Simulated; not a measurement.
# FeO8P2K, PBEsol: a self-consistent calculation at fixed positions

Program: an electronic-structure code (development build), plane waves with its own PAW datasets. The cell is a known structure type with other elements put in, at an estimated volume. It was generated, and needn't be a real material.

## Input

Lengths are in Å, energies in eV and positions fractional. Keys for the starting density, mixing and convergence are left out.

```yaml
crystal:
  lattice:
    - [4.23802625, 2.55238135, 0.0]
    - [4.23802625, -2.55238135, 0.0]
    - [0.48314708, 0.0, -8.61477842]
  atoms:
    - { symbol: Fe, position: [0.0, 0.0, 0.5] }
    - { symbol: O, position: [0.7888, 0.7888, 0.5811] }
    - { symbol: O, position: [0.2112, 0.2112, 0.4189] }
    - { symbol: O, position: [0.6787, 0.6787, 0.851] }
    - { symbol: O, position: [0.3213, 0.3213, 0.149] }
    - { symbol: O, position: [0.3119, 0.7859, 0.6478] }
    - { symbol: O, position: [0.2141, 0.6881, 0.3522] }
    - { symbol: O, position: [0.6881, 0.2141, 0.3522] }
    - { symbol: O, position: [0.7859, 0.3119, 0.6478] }
    - { symbol: P, position: [0.6436, 0.6436, 0.6925] }
    - { symbol: P, position: [0.3564, 0.3564, 0.3075] }
    - { symbol: K, position: [0.0, 0.0, 0.0] }
kpoints:
  mp_grid: { grid: [4, 4, 2], shift: [0.0, 0.0, 0.0] }
magnetization:
  spin_polarized: false
scf:
  occupations: { method: cold, width: 0.2839 }
  lower_state_search: "off"
hamiltonian:
  pseudopotentials: { kind: paw }
  xc: pbesol
basis:
  ecutwfc: 420
```

## Result

- Free energy: -11931.7560 eV per cell, -994.3130 eV per atom (its zero depends on the PAW datasets)
- Energy extrapolated to zero smearing: -11931.7546 eV per cell
- Valence electrons: 83
- k-points at the start of the run: 14
- Spin: not polarised

Electrons near each atom are the smooth valence density's integral over a sphere (radii in Å: Fe 1.40, O 0.95, P 1.39, K 1.40). The spheres may overlap, only waves up to 11 Å⁻¹ are summed, and the values aren't ionic charges.

| Atom | Electrons |
|---|---|
| Fe 1 | 16.70 |
| O 2 | 5.85 |
| O 3 | 5.85 |
| O 4 | 5.94 |
| O 5 | 5.94 |
| O 6 | 5.86 |
| O 7 | 5.86 |
| O 8 | 5.86 |
| O 9 | 5.86 |
| P 10 | 10.82 |
| P 11 | 10.82 |
| K 12 | 7.77 |

Long-wave Fourier components of the smooth valence density, as its integral over the cell times exp(-iG·r), in electrons:

| h k l | d, Å | Re | Im |
|---|---|---|---|
| 0 0 1 | 8.615 | -27.1 | 0.00 |
| 0 1 0 | 4.371 | 12.5 | 0.00 |
| 1 0 0 | 4.371 | 12.5 | 0.00 |
| 0 0 2 | 4.307 | 11.8 | 0.00 |
| 1 1 0 | 4.231 | 19.3 | 0.00 |
| 0 1 1 | 3.944 | -25.6 | 0.00 |
| 1 0 1 | 3.944 | -25.6 | 0.00 |
| 1 1 1 | 3.885 | 5.85 | 0.00 |
| 0 1 -1 | 3.853 | 6.84 | 0.00 |
| 1 0 -1 | 3.853 | 6.84 | 0.00 |
| 1 1 -1 | 3.716 | -29.2 | 0.00 |
| 0 1 2 | 3.113 | 22.4 | 0.00 |
| 1 0 2 | 3.113 | 22.4 | 0.00 |
| 1 1 2 | 3.107 | 8.74 | 0.00 |

This state isn't known to be the ground state.
